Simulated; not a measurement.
# S8Rh5Tl, r2SCAN: a self-consistent calculation at fixed positions

Program: an electronic-structure code (development build), plane waves with its own PAW datasets. The cell is a known structure type with other elements put in, then strained and with its atoms displaced. It was generated, and needn't be a real material.

## Input

Lengths are in Å, energies in eV and positions fractional. Keys for the starting density, mixing and convergence are left out.

```yaml
crystal:
  lattice:
    - [-0.080739, 3.539561, 0.013346]
    - [9.201976, -1.979805, -0.106856]
    - [2.316128, -0.083086, -8.706026]
  atoms:
    - { symbol: S, position: [0.954067, 0.844772, 0.65881] }
    - { symbol: S, position: [0.068272, 0.148497, 0.353839] }
    - { symbol: Rh, position: [0.764469, 0.574352, 0.845608] }
    - { symbol: Rh, position: [0.209636, 0.419885, 0.170012] }
    - { symbol: S, position: [0.62568, 0.339528, 0.002725] }
    - { symbol: S, position: [0.37105, 0.651917, 0.012022] }
    - { symbol: Rh, position: [0.090228, 0.317816, 0.517076] }
    - { symbol: Rh, position: [0.882542, 0.670724, 0.486311] }
    - { symbol: S, position: [0.616521, 0.161988, 0.70063] }
    - { symbol: S, position: [0.41227, 0.8144, 0.313933] }
    - { symbol: S, position: [0.23429, 0.517327, 0.637009] }
    - { symbol: S, position: [0.754531, 0.487306, 0.348245] }
    - { symbol: Rh, position: [0.542278, 0.01157, 0.484639] }
    - { symbol: Tl, position: [0.024652, 0.977301, 0.014622] }
kpoints:
  mp_grid: { grid: [5, 2, 2], shift: [0.5, 0.0, 0.5] }
magnetization:
  spin_polarized: false
scf:
  occupations: { method: fermi_dirac }
  lower_state_search: "off"
hamiltonian:
  pseudopotentials: { kind: paw }
  xc: r2scan
basis:
  ecutwfc: 500
```

## Result

- Free energy: -50785.8757 eV per cell, -3627.5626 eV per atom (its zero depends on the PAW datasets)
- Energy extrapolated to zero smearing: -50785.7918 eV per cell
- Valence electrons: 146
- k-points at the start of the run: 10
- Spin: not polarised

Electrons near each atom are the smooth valence density's integral over a sphere (radii in Å: S 1.32, Rh 1.40, Tl 1.40). The spheres may overlap, only waves up to 11 Å⁻¹ are summed, and the values aren't ionic charges.

| Atom | Electrons |
|---|---|
| S 1 | 5.25 |
| S 2 | 5.54 |
| Rh 3 | 16.16 |
| Rh 4 | 16.24 |
| S 5 | 5.31 |
| S 6 | 5.33 |
| Rh 7 | 16.28 |
| Rh 8 | 16.37 |
| S 9 | 5.18 |
| S 10 | 5.23 |
| S 11 | 5.43 |
| S 12 | 5.39 |
| Rh 13 | 16.24 |
| Tl 14 | 11.11 |

Long-wave Fourier components of the smooth valence density, as its integral over the cell times exp(-iG·r), in electrons:

| h k l | d, Å | Re | Im |
|---|---|---|---|
| 0 1 0 | 8.822 | -20.4 | 0.00 |
| 0 0 1 | 8.680 | -25.0 | -3.45 |
| 0 1 1 | 7.228 | -17.8 | 2.11 |
| 0 1 -1 | 5.496 | -1.01 | 3.46 |
| 0 2 1 | 4.441 | 32.8 | 3.67 |
| 0 2 0 | 4.411 | 18.8 | -1.08 |
| 0 1 2 | 4.386 | 1.32 | 1.35 |
| 0 0 2 | 4.340 | 33.7 | 1.33 |
| 0 2 2 | 3.614 | 21.7 | -0.26 |
| 0 2 -1 | 3.566 | -2.24 | 6.34 |
| 0 1 -2 | 3.538 | 24.4 | 0.30 |
| 1 -1 0 | 3.496 | 4.88 | 1.09 |
| 1 0 0 | 3.440 | 15.9 | 3.84 |
| 1 -1 -1 | 3.312 | -0.75 | -6.36 |

This state isn't known to be the ground state.
